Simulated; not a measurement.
# Na2O7Pt6, r2SCAN: a self-consistent calculation at fixed positions

Program: an electronic-structure code (development build), plane waves with its own PAW datasets. The cell is a crystal's, with a point defect. It was generated, and needn't be a real material.

## Input

Lengths are in Å, energies in eV and positions fractional. Keys for the starting density, mixing and convergence are left out.

```yaml
crystal:
  lattice:
    - [5.760704, -0.032101, 0.015245]
    - [-0.032101, 5.772448, -0.018151]
    - [0.015245, -0.018151, 5.732085]
  atoms:
    - { symbol: Na, position: [0.997528, 0.004987, 0.008082] }
    - { symbol: Na, position: [0.503808, 0.489408, 0.489827] }
    - { symbol: O, position: [0.262454, 0.25708, 0.236995] }
    - { symbol: O, position: [0.259584, 0.743259, 0.747454] }
    - { symbol: O, position: [0.743008, 0.737096, 0.243616] }
    - { symbol: O, position: [0.756469, 0.259215, 0.751669] }
    - { symbol: O, position: [0.764318, 0.760836, 0.742274] }
    - { symbol: O, position: [0.751876, 0.253076, 0.255258] }
    - { symbol: O, position: [0.258365, 0.759574, 0.254137] }
    - { symbol: Pt, position: [0.258522, 0.991077, 0.489976] }
    - { symbol: Pt, position: [0.492595, 0.751483, 0.009438] }
    - { symbol: Pt, position: [0.757676, 0.011384, 0.492596] }
    - { symbol: Pt, position: [0.507223, 0.247431, 0.001881] }
    - { symbol: Pt, position: [0.002441, 0.481721, 0.775093] }
    - { symbol: Pt, position: [0.991391, 0.476467, 0.248978] }
kpoints:
  mp_grid: { grid: [3, 3, 3], shift: [0.5, 0.0, 0.5] }
magnetization:
  spin_polarized: false
scf:
  occupations: { method: fermi_dirac }
  lower_state_search: "off"
hamiltonian:
  pseudopotentials: { kind: paw }
  xc: r2scan
total_charge: -1
basis:
  ecutwfc: 500
```

## Result

- Free energy: -82155.1988 eV per cell, -5477.0133 eV per atom (its zero depends on the PAW datasets)
- Energy extrapolated to zero smearing: -82155.1160 eV per cell
- Valence electrons: 169
- k-points at the start of the run: 14
- Spin: not polarised

Electrons near each atom are the smooth valence density's integral over a sphere (radii in Å: Na 1.40, O 0.95, Pt 1.40). The spheres may overlap, only waves up to 11 Å⁻¹ are summed, and the values aren't ionic charges.

| Atom | Electrons |
|---|---|
| Na 1 | 8.43 |
| Na 2 | 8.45 |
| O 3 | 5.77 |
| O 4 | 5.72 |
| O 5 | 5.73 |
| O 6 | 5.81 |
| O 7 | 5.66 |
| O 8 | 5.88 |
| O 9 | 5.81 |
| Pt 10 | 17.20 |
| Pt 11 | 17.34 |
| Pt 12 | 17.27 |
| Pt 13 | 17.25 |
| Pt 14 | 17.18 |
| Pt 15 | 17.34 |

Long-wave Fourier components of the smooth valence density, as its integral over the cell times exp(-iG·r), in electrons:

| h k l | d, Å | Re | Im |
|---|---|---|---|
| 0 1 0 | 5.772 | -0.04 | 0.43 |
| 1 0 0 | 5.760 | -0.58 | 6.38 |
| 0 0 1 | 5.732 | 2.59 | -9.25 |
| 1 -1 0 | 4.100 | -20.3 | 2.64 |
| 0 1 -1 | 4.080 | -9.02 | 0.65 |
| 1 0 1 | 4.074 | -14.1 | 1.65 |
| 1 1 0 | 4.055 | -4.15 | -4.39 |
| 0 1 1 | 4.054 | -18.8 | -1.44 |
| 1 0 -1 | 4.053 | -5.47 | -2.60 |
| 1 -1 1 | 3.348 | -1.86 | -4.05 |
| 1 -1 -1 | 3.322 | -0.29 | 6.13 |
| 1 1 -1 | 3.311 | -0.43 | -3.99 |
| 1 1 1 | 3.309 | -6.05 | 3.20 |
| 0 2 0 | 2.886 | 3.50 | 6.56 |

This state isn't known to be the ground state.
